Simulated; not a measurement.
# BiSe2Zr2, HSE06: a self-consistent calculation at fixed positions

Program: an electronic-structure code (development build), plane waves with its own PAW datasets. The cell is a known structure type with other elements put in, at an estimated volume. It was generated, and needn't be a real material.

## Input

Lengths are in Å, energies in eV and positions fractional. Keys for the starting density, mixing and convergence are left out.

```yaml
crystal:
  lattice:
    - [0.0, 4.169168, 0.0]
    - [4.169168, 0.0, 0.0]
    - [2.084584, 2.084584, -6.967371]
  atoms:
    - { symbol: Bi, position: [0.0, 0.0, 0.0] }
    - { symbol: Se, position: [0.25, 0.75, 0.5] }
    - { symbol: Se, position: [0.75, 0.25, 0.5] }
    - { symbol: Zr, position: [0.344, 0.344, 0.312] }
    - { symbol: Zr, position: [0.656, 0.656, 0.688] }
kpoints:
  mp_grid: { grid: [3, 3, 2], shift: [0, 0, 0] }
magnetization:
  spin_polarized: false
scf:
  occupations: { method: fermi_dirac, width: 0.0304 }
hamiltonian:
  pseudopotentials: { kind: paw }
  xc: hse06
basis:
  ecutwfc: 420
```

## Result

The hybrid ran on the mesh above. Its free energy and density were then corrected to a 5×5×3 mesh, by adding the change that a PBE run showed between the two meshes.

- Free energy: -31714.1311 eV per cell, -6342.8262 eV per atom (its zero depends on the PAW datasets)
- Valence electrons: 71
- k-points at the start of the run: 8
- Spin: not polarised

Electrons near each atom are the smooth valence density's integral over a sphere (radii in Å: Bi 1.40, Se 1.40, Zr 1.40). The spheres may overlap, only waves up to 11 Å⁻¹ are summed, and the values aren't ionic charges.

| Atom | Electrons |
|---|---|
| Bi 1 | 12.76 |
| Se 2 | 15.73 |
| Se 3 | 15.73 |
| Zr 4 | 10.35 |
| Zr 5 | 10.35 |

Long-wave Fourier components of the smooth valence density, as its integral over the cell times exp(-iG·r), in electrons:

| h k l | d, Å | Re | Im |
|---|---|---|---|
| 0 0 1 | 6.967 | -24.1 | 0.00 |
| 0 1 0 | 3.994 | 1.65 | 0.00 |
| 0 1 1 | 3.994 | 1.65 | 0.00 |
| 1 0 0 | 3.994 | 1.65 | 0.00 |
| 1 0 1 | 3.994 | 1.65 | 0.00 |
| 0 0 2 | 3.484 | 23.4 | 0.00 |
| 0 1 2 | 3.103 | 20.2 | 0.00 |
| 0 1 -1 | 3.103 | 20.2 | 0.00 |
| 1 0 2 | 3.103 | 20.2 | 0.00 |
| 1 0 -1 | 3.103 | 20.2 | 0.00 |
| 1 1 1 | 2.948 | -2.42 | 0.00 |
| 1 -1 0 | 2.948 | -2.43 | 0.00 |
| 1 1 0 | 2.715 | 23.4 | 0.00 |
| 1 1 2 | 2.715 | 23.4 | 0.00 |

This state isn't known to be the ground state.
